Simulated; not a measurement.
# ONCH3, PBE0: a self-consistent calculation at fixed positions

Program: an electronic-structure code (development build), plane waves with its own PAW datasets. The system is an isolated atom, molecule or cluster in a periodic box.

## Input

Lengths are in Å, energies in eV and positions fractional. Keys for the starting density, mixing and convergence are left out.

```yaml
crystal:
  lattice:
    - [10.947936, 0.0, 0.0]
    - [0.0, 9.107558, 0.0]
    - [0.0, 0.0, 7.706388]
  atoms:
    - { symbol: O, position: [0.623200964, 0.466868528, 0.460848002] }
    - { symbol: "N", position: [0.513258587, 0.414233569, 0.496804354] }
    - { symbol: C, position: [0.414900457, 0.488107483, 0.513956083] }
    - { symbol: H, position: [0.675603399, 0.389947911, 0.470486521] }
    - { symbol: H, position: [0.324396601, 0.442125245, 0.539151998] }
    - { symbol: H, position: [0.423884507, 0.610052089, 0.484629584] }
kpoints:
  mp_grid: { grid: [1, 1, 1], shift: [0, 0, 0] }
magnetization:
  spin_polarized: false
scf:
  occupations: { method: fermi_dirac }
hamiltonian:
  pseudopotentials: { kind: paw }
  xc: pbe0
basis:
  ecutwfc: 420
```

## Result

- Free energy: -1247.2125 eV per cell, -207.8687 eV per atom (its zero depends on the PAW datasets)
- Valence electrons: 18
- k-points at the start of the run: 1
- Spin: not polarised

Electrons near each atom are the smooth valence density's integral over a sphere (radii in Å: O 0.95, N 1.02, C 1.06, H 0.66). The spheres may overlap, only waves up to 11 Å⁻¹ are summed, and the values aren't ionic charges.

| Atom | Electrons |
|---|---|
| O 1 | 6.12 |
| N 2 | 5.63 |
| C 3 | 4.73 |
| H 4 | 1.22 |
| H 5 | 0.86 |
| H 6 | 0.82 |

Long-wave Fourier components of the smooth valence density, as its integral over the cell times exp(-iG·r), in electrons:

| h k l | d, Å | Re | Im |
|---|---|---|---|
| 1 0 0 | 10.948 | -14.2 | 2.10 |
| 0 1 0 | 9.108 | -15.8 | -4.22 |
| 0 0 1 | 7.706 | -16.5 | -1.20 |
| 1 1 0 | 7.002 | 13.6 | 1.47 |
| 1 -1 0 | 7.002 | 11.1 | -5.36 |
| 1 0 1 | 6.302 | 14.4 | -1.10 |
| 1 0 -1 | 6.302 | 11.6 | -2.78 |
| 0 1 1 | 5.883 | 14.3 | 4.99 |
| 0 1 -1 | 5.883 | 14.8 | 2.79 |
| 2 0 0 | 5.474 | 5.80 | -2.53 |
| 1 1 1 | 5.182 | -13.6 | -2.47 |
| 1 1 -1 | 5.182 | -11.4 | -0.26 |
| 1 -1 1 | 5.182 | -11.7 | 4.52 |
| 1 -1 -1 | 5.182 | -8.77 | 5.38 |

This state isn't known to be the ground state.
